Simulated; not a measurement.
# Ca2H2Bi4, r2SCAN: a self-consistent calculation at fixed positions

Program: an electronic-structure code (development build), plane waves with its own PAW datasets. The cell is a known structure type with other elements put in, then strained and with its atoms displaced. It was generated, and needn't be a real material.

## Input

Lengths are in Å, energies in eV and positions fractional. Keys for the starting density, mixing and convergence are left out.

```yaml
crystal:
  lattice:
    - [4.283821, -0.018429, 0.010847]
    - [-0.018429, 4.315342, 0.001116]
    - [0.026708, 0.002747, 10.647112]
  atoms:
    - { symbol: Ca, position: [0.961232, 0.4623, 0.72201] }
    - { symbol: Ca, position: [0.504526, 0.067129, 0.245115] }
    - { symbol: H, position: [0.007413, 0.00255, 0.984916] }
    - { symbol: H, position: [0.485444, 0.49266, 0.003849] }
    - { symbol: Bi, position: [0.008807, 0.993053, 0.518558] }
    - { symbol: Bi, position: [0.463768, 0.497552, 0.502689] }
    - { symbol: Bi, position: [0.970472, 0.466735, 0.152981] }
    - { symbol: Bi, position: [0.514733, 0.9253, 0.845523] }
kpoints:
  mp_grid: { grid: [4, 4, 2], shift: [0.5, 0.5, 0.5] }
magnetization:
  spin_polarized: false
scf:
  occupations: { method: fermi_dirac, width: 0.0526 }
  lower_state_search: "off"
hamiltonian:
  pseudopotentials: { kind: paw }
  xc: r2scan
basis:
  ecutwfc: 500
```

## Result

- Free energy: -53317.7384 eV per cell, -6664.7173 eV per atom (its zero depends on the PAW datasets)
- Energy extrapolated to zero smearing: -53317.7259 eV per cell
- Valence electrons: 82
- k-points at the start of the run: 16
- Spin: not polarised

Electrons near each atom are the smooth valence density's integral over a sphere (radii in Å: Ca 1.40, H 0.66, Bi 1.40). The spheres may overlap, only waves up to 11 Å⁻¹ are summed, and the values aren't ionic charges.

| Atom | Electrons |
|---|---|
| Ca 1 | 8.52 |
| Ca 2 | 8.47 |
| H 3 | 0.47 |
| H 4 | 0.48 |
| Bi 5 | 13.01 |
| Bi 6 | 13.00 |
| Bi 7 | 12.88 |
| Bi 8 | 12.81 |

Long-wave Fourier components of the smooth valence density, as its integral over the cell times exp(-iG·r), in electrons:

| h k l | d, Å | Re | Im |
|---|---|---|---|
| 0 0 1 | 10.647 | -11.5 | 1.88 |
| 0 0 2 | 5.324 | 1.47 | -6.36 |
| 0 1 0 | 4.315 | -1.41 | -1.75 |
| 1 0 0 | 4.284 | -0.03 | 1.80 |
| 0 1 1 | 4.000 | -5.99 | 5.30 |
| 0 1 -1 | 3.998 | 7.71 | -2.79 |
| 1 0 1 | 3.981 | -2.11 | 1.85 |
| 1 0 -1 | 3.967 | -0.99 | 6.20 |
| 0 0 3 | 3.549 | -31.9 | 4.40 |
| 0 1 2 | 3.353 | -6.11 | 18.8 |
| 0 1 -2 | 3.351 | 5.89 | -12.4 |
| 1 0 2 | 3.346 | 1.80 | -24.6 |
| 1 0 -2 | 3.329 | -0.43 | 14.5 |
| 1 -1 0 | 3.053 | -8.23 | 3.17 |

This state isn't known to be the ground state.
